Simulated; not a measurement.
# K2PtSe2, r2SCAN: a self-consistent calculation at fixed positions

Program: an electronic-structure code (development build), plane waves with its own PAW datasets. The cell is a known structure type with other elements put in, then strained and with its atoms displaced. It was generated, and needn't be a real material.

## Input

Lengths are in Å, energies in eV and positions fractional. Keys for the starting density, mixing and convergence are left out.

```yaml
crystal:
  lattice:
    - [0.033806, 0.007644, 3.723844]
    - [4.893046, -3.675708, 1.898501]
    - [4.844455, 3.656141, -1.810268]
  atoms:
    - { symbol: K, position: [0.511624, 0.701046, 0.70177] }
    - { symbol: K, position: [0.470767, 0.296965, 0.298428] }
    - { symbol: Pt, position: [0.006141, 0.993336, 0.998158] }
    - { symbol: Se, position: [0.724799, 0.788648, 0.203011] }
    - { symbol: Se, position: [0.261237, 0.231961, 0.789346] }
kpoints:
  mp_grid: { grid: [5, 3, 3], shift: [0.0, 0.0, 0.0] }
magnetization:
  spin_polarized: false
scf:
  occupations: { method: methfessel_paxton, width: 0.2503 }
  lower_state_search: "off"
hamiltonian:
  pseudopotentials: { kind: paw }
  xc: r2scan
basis:
  ecutwfc: 500
```

## Result

- Free energy: -26583.1705 eV per cell, -5316.6341 eV per atom (its zero depends on the PAW datasets)
- Energy extrapolated to zero smearing: -26583.1705 eV per cell
- Valence electrons: 68
- k-points at the start of the run: 23
- Spin: not polarised

Electrons near each atom are the smooth valence density's integral over a sphere (radii in Å: K 1.40, Pt 1.40, Se 1.40). The spheres may overlap, only waves up to 11 Å⁻¹ are summed, and the values aren't ionic charges.

| Atom | Electrons |
|---|---|
| K 1 | 7.85 |
| K 2 | 7.84 |
| Pt 3 | 17.21 |
| Se 4 | 15.31 |
| Se 5 | 15.20 |

Long-wave Fourier components of the smooth valence density, as the integral over the cell of the density times exp(-iG·r), in electrons:

| h k l | d, Å | Re | Im |
|---|---|---|---|
| 0 1 0 | 5.872 | 16.3 | 0.29 |
| 0 0 1 | 5.849 | 18.9 | 0.38 |
| 0 1 1 | 4.868 | 30.6 | -0.38 |
| 0 1 -1 | 3.670 | 2.44 | 2.44 |
| 1 1 0 | 3.499 | -9.67 | 0.67 |
| 1 0 -1 | 3.457 | -6.61 | -0.83 |
| 1 0 0 | 3.326 | -1.51 | -1.18 |
| 1 1 -1 | 3.315 | -6.49 | -0.43 |
| 0 2 1 | 2.973 | 20.3 | 0.91 |
| 0 1 2 | 2.964 | 26.0 | 0.58 |
| 0 2 0 | 2.936 | -17.5 | 3.40 |
| 0 0 2 | 2.925 | -15.8 | -0.63 |
| 1 1 1 | 2.765 | 14.2 | 0.66 |
| 1 2 0 | 2.763 | 13.5 | 1.44 |

This state isn't known to be the ground state.
